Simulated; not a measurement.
# Ti2LaZn2, revPBE: a self-consistent calculation at fixed positions

Program: an electronic-structure code (development build), plane waves with its own PAW datasets. The cell is a known structure type with other elements put in, at an estimated volume. It was generated, and needn't be a real material.

## Input

Lengths are in Å, energies in eV and positions fractional. Keys for the starting density, mixing and convergence are left out.

```yaml
crystal:
  lattice:
    - [0.0, 4.3276261, 0.0]
    - [4.3276261, 0.0, 0.0]
    - [2.16381305, 2.16381305, -5.55321461]
  atoms:
    - { symbol: Ti, position: [0.75, 0.25, 0.5], spin: 1, spin_axis: [0.34127, 0.34127, -0.87583] }
    - { symbol: Ti, position: [0.25, 0.75, 0.5], spin: -1, spin_axis: [0.34127, 0.34127, -0.87583] }
    - { symbol: La, position: [0.0, 0.0, 0.0] }
    - { symbol: Zn, position: [0.378, 0.378, 0.244] }
    - { symbol: Zn, position: [0.622, 0.622, 0.756] }
kpoints:
  mp_grid: { grid: [5, 5, 3], shift: [0.5, 0.5, 0.0] }
magnetization:
  noncollinear: true
  spin_orbit: false
scf:
  occupations: { method: fermi_dirac }
hamiltonian:
  pseudopotentials: { kind: paw }
  xc: revpbe
basis:
  ecutwfc: 420
```

## Result

- Free energy: -17908.2454 eV per cell, -3581.6491 eV per atom (its zero depends on the PAW datasets)
- Energy extrapolated to zero smearing: -17908.1213 eV per cell
- Valence electrons: 59
- k-points at the start of the run: 24
- Spin: spinor wavefunctions, with every site's spin moment under 0.01 μB

Electrons near each atom are the smooth valence density's integral over a sphere (radii in Å: Ti 1.40, La 1.40, Zn 1.40). The spheres may overlap, only waves up to 11 Å⁻¹ are summed, and the values aren't ionic charges.

| Atom | Electrons |
|---|---|
| Ti 1 | 10.85 |
| Ti 2 | 10.85 |
| La 3 | 8.17 |
| Zn 4 | 11.53 |
| Zn 5 | 11.53 |

Long-wave Fourier components of the smooth valence density, as its integral over the cell times exp(-iG·r), in electrons:

| h k l | d, Å | Re | Im |
|---|---|---|---|
| 0 0 1 | 5.553 | -11.6 | 0.00 |
| 0 1 0 | 4.032 | -7.95 | 0.00 |
| 0 1 1 | 4.032 | -7.96 | 0.00 |
| 1 0 0 | 4.032 | -7.95 | 0.00 |
| 1 0 1 | 4.032 | -7.96 | 0.00 |
| 1 1 1 | 3.060 | 6.46 | 0.00 |
| 1 -1 0 | 3.060 | 6.46 | 0.00 |
| 0 1 2 | 2.813 | 14.4 | 0.00 |
| 0 1 -1 | 2.813 | 14.4 | 0.00 |
| 1 0 2 | 2.813 | 14.4 | 0.00 |
| 1 0 -1 | 2.813 | 14.4 | 0.00 |
| 0 0 2 | 2.777 | 0.93 | 0.00 |
| 1 1 0 | 2.680 | 16.9 | 0.00 |
| 1 1 2 | 2.680 | 16.9 | 0.00 |

This state isn't known to be the ground state.
